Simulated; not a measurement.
# Ca4Se4, PBE: a self-consistent calculation at fixed positions

Program: an electronic-structure code (development build), plane waves with its own PAW datasets. The cell is a slab in vacuum. It was generated, and needn't be a real material.

## Input

Lengths are in Å, energies in eV and positions fractional. Keys for the starting density, mixing and convergence are left out.

```yaml
crystal:
  lattice:
    - [5.91576, 0.0, 0.0]
    - [-0.096905, -4.311449, 0.0]
    - [0.0, 0.0, 16.140038]
  atoms:
    - { symbol: Ca, position: [0.260065, 0.288455, 0.083301] }
    - { symbol: Ca, position: [0.672642, 0.857422, 0.176459] }
    - { symbol: Ca, position: [0.213802, 0.20878, 0.305843] }
    - { symbol: Ca, position: [0.701475, 0.76342, 0.474755] }
    - { symbol: Se, position: [0.750931, 0.205446, 0.055979] }
    - { symbol: Se, position: [0.153683, 0.703708, 0.202784] }
    - { symbol: Se, position: [0.75545, 0.318438, 0.316445] }
    - { symbol: Se, position: [0.181741, 0.744141, 0.44539] }
kpoints:
  mp_grid: { grid: [3, 4, 1], shift: [0.0, 0.0, 0.0] }
magnetization:
  spin_polarized: false
scf:
  occupations: { method: fermi_dirac }
  lower_state_search: "off"
hamiltonian:
  pseudopotentials: { kind: paw }
  xc: pbe
basis:
  ecutwfc: 420
```

## Result

- Free energy: -29154.8025 eV per cell, -3644.3503 eV per atom (its zero depends on the PAW datasets)
- Energy extrapolated to zero smearing: -29154.8001 eV per cell
- Valence electrons: 104
- k-points at the start of the run: 7
- Spin: not polarised

Electrons near each atom are the smooth valence density's integral over a sphere (radii in Å: Ca 1.40, Se 1.40). The spheres may overlap, only waves up to 11 Å⁻¹ are summed, and the values aren't ionic charges.

| Atom | Electrons |
|---|---|
| Ca 1 | 8.42 |
| Ca 2 | 8.55 |
| Ca 3 | 8.51 |
| Ca 4 | 8.29 |
| Se 5 | 15.08 |
| Se 6 | 15.16 |
| Se 7 | 15.01 |
| Se 8 | 14.97 |

Long-wave Fourier components of the smooth valence density, as its integral over the cell times exp(-iG·r), in electrons:

| h k l | d, Å | Re | Im |
|---|---|---|---|
| 0 0 1 | 16.140 | -2.03 | -64.5 |
| 0 0 2 | 8.070 | 1.25 | -3.51 |
| 1 0 0 | 5.914 | 10.0 | 2.74 |
| 1 0 1 | 5.553 | -5.11 | 0.61 |
| 1 0 -1 | 5.553 | -2.59 | 16.4 |
| 0 0 3 | 5.380 | -5.83 | -17.4 |
| 1 0 2 | 4.770 | -2.27 | 8.60 |
| 1 0 -2 | 4.770 | -5.19 | 2.42 |
| 0 1 0 | 4.311 | -0.88 | -0.03 |
| 0 1 1 | 4.165 | 1.68 | -21.0 |
| 0 1 -1 | 4.165 | 6.88 | -26.1 |
| 0 0 4 | 4.035 | 9.32 | -2.90 |
| 1 0 3 | 3.980 | 0.54 | 17.1 |
| 1 0 -3 | 3.980 | -4.03 | 13.8 |

This state isn't known to be the ground state.
